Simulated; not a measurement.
# Sb2Co2Eu, HSE06: a self-consistent calculation at fixed positions

Program: an electronic-structure code (development build), plane waves with its own PAW datasets. The cell is a known structure type with other elements put in, at an estimated volume. It was generated, and needn't be a real material.

## Input

Lengths are in Å, energies in eV and positions fractional. Keys for the starting density, mixing and convergence are left out.

```yaml
crystal:
  lattice:
    - [4.509702, 0.0, 0.0]
    - [-2.254851, 3.90552, 0.0]
    - [0.0, 0.0, 7.558931]
  atoms:
    - { symbol: Sb, position: [0.3333, 0.6667, 0.26] }
    - { symbol: Sb, position: [0.6667, 0.3333, 0.74] }
    - { symbol: Co, position: [0.3333, 0.6667, 0.62], spin: 3.0 }
    - { symbol: Co, position: [0.6667, 0.3333, 0.38], spin: 3.0 }
    - { symbol: Eu, position: [0.0, 0.0, 0.0], spin: 7.0 }
kpoints:
  mp_grid: { grid: [3, 3, 1], shift: [0, 0, 0] }
magnetization:
  spin_polarized: true
scf:
  occupations: { method: fermi_dirac }
hamiltonian:
  pseudopotentials: { kind: paw }
  xc: hse06
basis:
  ecutwfc: 420
```

## Result

The hybrid ran on the mesh above. Its free energy and density were then corrected to a 5×5×3 mesh, by adding the change that a PBE run showed between the two meshes.

- Free energy: -31996.6130 eV per cell, -6399.3226 eV per atom (its zero depends on the PAW datasets)
- Valence electrons: 81
- Spin: collinear
- Total spin moment of the cell: about 12.1 μB

Electrons near each atom are the smooth valence density's integral over a sphere (radii in Å: Sb 1.40, Co 1.39, Eu 1.40). The spheres may overlap, only waves up to 11 Å⁻¹ are summed, and the values aren't ionic charges. The spin moments are the program's own, from other spheres that don't overlap.

| Atom | Electrons | Spin moment, μB |
|---|---|---|
| Sb 1 | 13.28 | -0.03 |
| Sb 2 | 13.28 | -0.03 |
| Co 3 | 16.05 | 2.51 |
| Co 4 | 16.05 | 2.51 |
| Eu 5 | 14.86 | 6.99 |

Long-wave Fourier components of the smooth valence density, as its integral over the cell times exp(-iG·r), in electrons:

| h k l | d, Å | Re | Im |
|---|---|---|---|
| 0 0 1 | 7.559 | -9.90 | 0.00 |
| 1 0 0 | 3.905 | -12.8 | 0.00 |
| 0 1 0 | 3.905 | -12.8 | 0.00 |
| 1 -1 0 | 3.905 | -12.9 | 0.00 |
| 0 0 2 | 3.780 | -7.66 | 0.00 |
| 1 0 1 | 3.470 | 19.8 | 0.00 |
| 1 0 -1 | 3.470 | 22.7 | 0.00 |
| 0 1 1 | 3.470 | 22.7 | 0.00 |
| 0 1 -1 | 3.470 | 19.8 | 0.00 |
| 1 -1 1 | 3.470 | 22.7 | 0.00 |
| 1 -1 -1 | 3.470 | 19.8 | 0.00 |
| 0 1 2 | 2.716 | 35.0 | 0.00 |
| 0 1 -2 | 2.716 | -2.42 | 0.00 |
| 1 0 2 | 2.716 | -2.42 | 0.00 |

This state isn't known to be the ground state.
